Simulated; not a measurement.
# Pd2H8Rb4, r2SCAN: a self-consistent calculation at fixed positions

Program: an electronic-structure code (development build), plane waves with its own PAW datasets. The cell is a slab in vacuum. It was generated, and needn't be a real material.

## Input

Lengths are in Å, energies in eV and positions fractional. Keys for the starting density, mixing and convergence are left out.

```yaml
crystal:
  lattice:
    - [8.206618, 0.0, 0.0]
    - [-0.235028, -5.88302, 0.0]
    - [0.0, 0.0, 13.879905]
  atoms:
    - { symbol: Pd, position: [0.981999, 0.080292, 0.373606] }
    - { symbol: Pd, position: [0.480595, 0.528671, 0.173422] }
    - { symbol: H, position: [0.004922, 0.24274, 0.038068] }
    - { symbol: H, position: [0.514678, 0.713788, 0.081452] }
    - { symbol: H, position: [0.008924, 0.870641, 0.286316] }
    - { symbol: H, position: [0.501128, 0.344025, 0.241213] }
    - { symbol: H, position: [0.199861, 0.055159, 0.373432] }
    - { symbol: H, position: [0.712538, 0.536701, 0.170602] }
    - { symbol: H, position: [0.306682, 0.543155, 0.171402] }
    - { symbol: H, position: [0.795101, 0.100136, 0.383213] }
    - { symbol: Rb, position: [0.262556, 0.580743, 0.382675] }
    - { symbol: Rb, position: [0.768553, 0.559988, 0.382655] }
    - { symbol: Rb, position: [0.254293, 0.050813, 0.155649] }
    - { symbol: Rb, position: [0.763594, 0.014196, 0.170155] }
kpoints:
  mp_grid: { grid: [3, 3, 1], shift: [0.0, 0.5, 0.0] }
magnetization:
  spin_polarized: false
scf:
  occupations: { method: fermi_dirac }
  lower_state_search: "off"
hamiltonian:
  pseudopotentials: { kind: paw }
  xc: r2scan
basis:
  ecutwfc: 500
```

## Result

- Free energy: -27209.6379 eV per cell, -1943.5456 eV per atom (its zero depends on the PAW datasets)
- Energy extrapolated to zero smearing: -27209.5306 eV per cell
- Valence electrons: 80
- k-points at the start of the run: 5
- Spin: not polarised

Electrons near each atom are the smooth valence density's integral over a sphere (radii in Å: Pd 1.40, H 0.66, Rb 1.40). The spheres may overlap, only waves up to 11 Å⁻¹ are summed, and the values aren't ionic charges.

| Atom | Electrons |
|---|---|
| Pd 1 | 17.44 |
| Pd 2 | 17.86 |
| H 3 | 0.53 |
| H 4 | 0.65 |
| H 5 | 0.61 |
| H 6 | 0.80 |
| H 7 | 0.63 |
| H 8 | 0.60 |
| H 9 | 0.81 |
| H 10 | 0.74 |
| Rb 11 | 7.45 |
| Rb 12 | 7.46 |
| Rb 13 | 7.46 |
| Rb 14 | 7.46 |

Long-wave Fourier components of the smooth valence density, as its integral over the cell times exp(-iG·r), in electrons:

| h k l | d, Å | Re | Im |
|---|---|---|---|
| 0 0 1 | 13.880 | -6.34 | -60.2 |
| 1 0 0 | 8.200 | 0.84 | -0.12 |
| 1 0 1 | 7.060 | -20.2 | -0.02 |
| 1 0 -1 | 7.060 | -19.9 | -5.52 |
| 0 0 2 | 6.940 | -16.7 | 3.99 |
| 0 1 0 | 5.883 | -0.90 | -2.45 |
| 0 1 1 | 5.417 | -5.19 | 2.83 |
| 0 1 -1 | 5.417 | -2.24 | 0.13 |
| 1 0 2 | 5.297 | 5.63 | 30.1 |
| 1 0 -2 | 5.297 | 13.1 | -29.8 |
| 1 -1 0 | 4.873 | 29.9 | 13.9 |
| 1 1 0 | 4.692 | 30.8 | -7.70 |
| 0 0 3 | 4.627 | -8.06 | -20.2 |
| 1 -1 1 | 4.598 | 9.67 | -26.0 |

This state isn't known to be the ground state.
